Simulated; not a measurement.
# FeS, PBE +U: a self-consistent calculation at fixed positions

Program: an electronic-structure code (development build), plane waves with its own PAW datasets. The cell is a known structure type with other elements put in, at an estimated volume. It was generated, and needn't be a real material.

## Input

Lengths are in Å, energies in eV and positions fractional. Keys for the starting density, mixing and convergence are left out.

```yaml
crystal:
  lattice:
    - [0.0, 2.60991001, 2.60991001]
    - [2.60991001, 0.0, 2.60991001]
    - [2.60991001, 2.60991001, 0.0]
  symmetry: { detect: false, time_reversal: true }
  atoms:
    - { symbol: Fe, position: [0.0, 0.0, 0.0], spin: 4.0 }
    - { symbol: S, position: [0.5, 0.5, 0.5] }
kpoints:
  mp_grid: { grid: [6, 6, 6], shift: [0.0, 0.0, 0.0] }
magnetization:
  spin_polarized: true
scf:
  occupations: { method: fermi_dirac }
hamiltonian:
  pseudopotentials: { kind: paw }
  xc: pbe
  hubbard:
    projectors: all-electron-ortho-atomic
    sites: [{ species: Fe, l: d, u_eff: 6.96 }]
basis:
  ecutwfc: 420
```

## Result

- Free energy: -5381.0938 eV per cell, -2690.5469 eV per atom (its zero depends on the PAW datasets)
- Energy extrapolated to zero smearing: -5381.0937 eV per cell
- Valence electrons: 22
- k-points at the start of the run: 112
- Spin: collinear
- Total spin moment of the cell: about 4.0 μB

Electrons near each atom are the smooth valence density's integral over a sphere (radii in Å: Fe 1.40, S 1.32). The spheres may overlap, only waves up to 11 Å⁻¹ are summed, and the values aren't ionic charges. The spin moments are the program's own, from other spheres that don't overlap.

| Atom | Electrons | Spin moment, μB |
|---|---|---|
| Fe 1 | 14.91 | 3.71 |
| S 2 | 5.43 | 0.08 |

Eigenvalues of the Hubbard occupation matrices (spin up; spin down):

- Fe 1 3d: 0.99 1.00 1.00 1.00 1.00; 0.02 0.02 0.08 0.10 0.99

Long-wave Fourier components of the smooth valence density, as the integral over the cell of the density times exp(-iG·r), in electrons:

| h k l | d, Å | Re | Im |
|---|---|---|---|
| 0 0 1 | 3.014 | 8.62 | 0.00 |
| 0 1 0 | 3.014 | 8.62 | 0.00 |
| 1 0 0 | 3.014 | 8.53 | 0.00 |
| 1 1 1 | 3.014 | 8.53 | 0.00 |
| 0 1 1 | 2.610 | 12.3 | 0.00 |
| 1 0 1 | 2.610 | 12.4 | 0.00 |
| 1 1 0 | 2.610 | 12.4 | 0.00 |
| 0 1 -1 | 1.845 | 8.49 | 0.00 |
| 1 0 -1 | 1.845 | 8.27 | 0.00 |
| 1 1 2 | 1.845 | 8.27 | 0.00 |
| 1 -1 0 | 1.845 | 8.27 | 0.00 |
| 1 2 1 | 1.845 | 8.27 | 0.00 |
| 2 1 1 | 1.845 | 8.12 | 0.00 |
| 0 1 2 | 1.574 | 6.30 | 0.00 |

This state isn't known to be the ground state.
